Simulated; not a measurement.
# O8CoTa2S2, r2SCAN: a self-consistent calculation at fixed positions

Program: an electronic-structure code (development build), plane waves with its own PAW datasets. The cell is a known structure type with other elements put in, at an estimated volume. It was generated, and needn't be a real material.

## Input

Lengths are in Å, energies in eV and positions fractional. Keys for the starting density, mixing and convergence are left out.

```yaml
crystal:
  lattice:
    - [5.09861117, 0.0, 0.0]
    - [2.51200217, 5.27060569, 0.0]
    - [-0.15526444, 2.30219572, 5.64019243]
  atoms:
    - { symbol: O, position: [0.033, 0.2413, 0.9237] }
    - { symbol: O, position: [0.967, 0.7587, 0.0763] }
    - { symbol: Co, position: [0.5, 0.0, 0.0] }
    - { symbol: Ta, position: [0.7374, 0.5335, 0.6644] }
    - { symbol: Ta, position: [0.2626, 0.4665, 0.3356] }
    - { symbol: O, position: [0.5492, 0.2783, 0.6668] }
    - { symbol: O, position: [0.4508, 0.7217, 0.3332] }
    - { symbol: O, position: [0.9554, 0.726, 0.5409] }
    - { symbol: O, position: [0.0446, 0.274, 0.4591] }
    - { symbol: O, position: [0.4868, 0.7506, 0.8065] }
    - { symbol: O, position: [0.5132, 0.2494, 0.1935] }
    - { symbol: S, position: [0.977, 0.074, 0.257] }
    - { symbol: S, position: [0.023, 0.926, 0.743] }
kpoints:
  mp_grid: { grid: [4, 4, 3], shift: [0.5, 0.0, 0.5] }
magnetization:
  spin_polarized: false
scf:
  occupations: { method: gaussian, width: 0.034 }
  lower_state_search: "off"
hamiltonian:
  pseudopotentials: { kind: paw }
  xc: r2scan
basis:
  ecutwfc: 500
```

## Result

- Free energy: -31373.3708 eV per cell, -2413.3362 eV per atom (its zero depends on the PAW datasets)
- Energy extrapolated to zero smearing: -31373.3670 eV per cell
- Valence electrons: 103
- k-points at the start of the run: 24
- Spin: not polarised

Electrons near each atom are the smooth valence density's integral over a sphere (radii in Å: O 0.95, Co 1.39, Ta 1.40, S 1.32). The spheres may overlap, only waves up to 11 Å⁻¹ are summed, and the values aren't ionic charges.

| Atom | Electrons |
|---|---|
| O 1 | 5.73 |
| O 2 | 5.73 |
| Co 3 | 16.21 |
| Ta 4 | 12.04 |
| Ta 5 | 12.04 |
| O 6 | 5.71 |
| O 7 | 5.71 |
| O 8 | 5.75 |
| O 9 | 5.75 |
| O 10 | 5.73 |
| O 11 | 5.73 |
| S 12 | 5.08 |
| S 13 | 5.08 |

Long-wave Fourier components of the smooth valence density, as its integral over the cell times exp(-iG·r), in electrons:

| h k l | d, Å | Re | Im |
|---|---|---|---|
| 0 0 1 | 5.640 | 1.82 | 0.00 |
| 0 1 0 | 4.880 | 0.74 | 0.00 |
| 0 1 1 | 4.664 | 21.1 | 0.00 |
| 1 1 0 | 4.523 | -9.69 | 0.00 |
| 1 0 0 | 4.513 | -8.38 | 0.00 |
| 1 0 -1 | 3.920 | 1.88 | 0.00 |
| 1 1 1 | 3.826 | 3.19 | 0.00 |
| 1 1 -1 | 3.291 | -25.7 | 0.00 |
| 1 0 1 | 3.228 | -24.6 | 0.00 |
| 0 1 -1 | 3.148 | 25.4 | 0.00 |
| 0 1 2 | 2.977 | 14.7 | 0.00 |
| 1 -1 -1 | 2.865 | -23.1 | 0.00 |
| 1 2 1 | 2.833 | -23.3 | 0.00 |
| 0 0 2 | 2.820 | 3.59 | 0.00 |

This state isn't known to be the ground state.
